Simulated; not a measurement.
# Li2CaF8HfSi, PBE: a self-consistent calculation at fixed positions

Program: an electronic-structure code (development build), plane waves with its own PAW datasets. The cell is a crystal's, with a point defect. It was generated, and needn't be a real material.

## Input

Lengths are in Å, energies in eV and positions fractional. Keys for the starting density, mixing and convergence are left out.

```yaml
crystal:
  lattice:
    - [0.041706, 5.288318, -0.074479]
    - [5.243234, 0.041706, 0.008176]
    - [2.634045, 2.741768, -5.573279]
  atoms:
    - { symbol: Li, position: [0.471996, 0.483838, 0.99911] }
    - { symbol: Ca, position: [0.988665, 0.001659, 0.001393] }
    - { symbol: F, position: [0.55361, 0.717221, 0.153845] }
    - { symbol: F, position: [0.267058, 0.706448, 0.825941] }
    - { symbol: F, position: [0.278081, 0.104304, 0.208054] }
    - { symbol: F, position: [0.920242, 0.418638, 0.803648] }
    - { symbol: F, position: [0.029419, 0.605928, 0.359142] }
    - { symbol: F, position: [0.3951, 0.338504, 0.653802] }
    - { symbol: F, position: [0.62638, 0.005421, 0.393432] }
    - { symbol: F, position: [0.947642, 0.990565, 0.643855] }
    - { symbol: Hf, position: [0.249728, 0.76107, 0.504329] }
    - { symbol: Li, position: [0.770753, 0.263128, 0.480954] }
    - { symbol: Si, position: [0.35057, 0.313522, 0.376832] }
kpoints:
  mp_grid: { grid: [4, 4, 3], shift: [0.5, 0.0, 0.5] }
magnetization:
  spin_polarized: false
scf:
  occupations: { method: fermi_dirac }
  lower_state_search: "off"
hamiltonian:
  pseudopotentials: { kind: paw }
  xc: pbe
basis:
  ecutwfc: 420
```

## Result

- Free energy: -25060.8039 eV per cell, -1927.7541 eV per atom (its zero depends on the PAW datasets)
- Energy extrapolated to zero smearing: -25060.7820 eV per cell
- Valence electrons: 102
- k-points at the start of the run: 24
- Spin: not polarised

Electrons near each atom are the smooth valence density's integral over a sphere (radii in Å: Li 1.40, Ca 1.40, F 0.96, Hf 1.40, Si 1.40). The spheres may overlap, only waves up to 11 Å⁻¹ are summed, and the values aren't ionic charges.

| Atom | Electrons |
|---|---|
| Li 1 | 3.43 |
| Ca 2 | 8.45 |
| F 3 | 6.75 |
| F 4 | 6.75 |
| F 5 | 6.80 |
| F 6 | 6.75 |
| F 7 | 6.75 |
| F 8 | 6.75 |
| F 9 | 6.78 |
| F 10 | 6.76 |
| Hf 11 | 24.44 |
| Li 12 | 3.55 |
| Si 13 | 3.75 |

Long-wave Fourier components of the smooth valence density, as its integral over the cell times exp(-iG·r), in electrons:

| h k l | d, Å | Re | Im |
|---|---|---|---|
| 0 0 1 | 5.538 | -22.9 | 0.17 |
| 1 0 1 | 4.824 | 3.84 | 26.9 |
| 0 1 0 | 4.745 | 6.32 | 20.8 |
| 0 1 1 | 4.732 | 2.13 | -20.8 |
| 1 0 0 | 4.720 | 4.73 | -26.9 |
| 1 1 1 | 3.752 | -13.8 | 2.35 |
| 1 -1 0 | 3.693 | -15.4 | 1.93 |
| 1 1 2 | 3.132 | 22.1 | -2.40 |
| 1 -1 1 | 3.104 | 22.3 | 2.16 |
| 1 1 0 | 3.082 | 21.3 | 3.12 |
| 1 0 2 | 3.068 | -1.15 | -0.96 |
| 1 -1 -1 | 3.042 | 26.3 | 4.11 |
| 0 1 -1 | 3.024 | -5.92 | -4.02 |
| 0 1 2 | 3.014 | 3.81 | 8.71 |

This state isn't known to be the ground state.
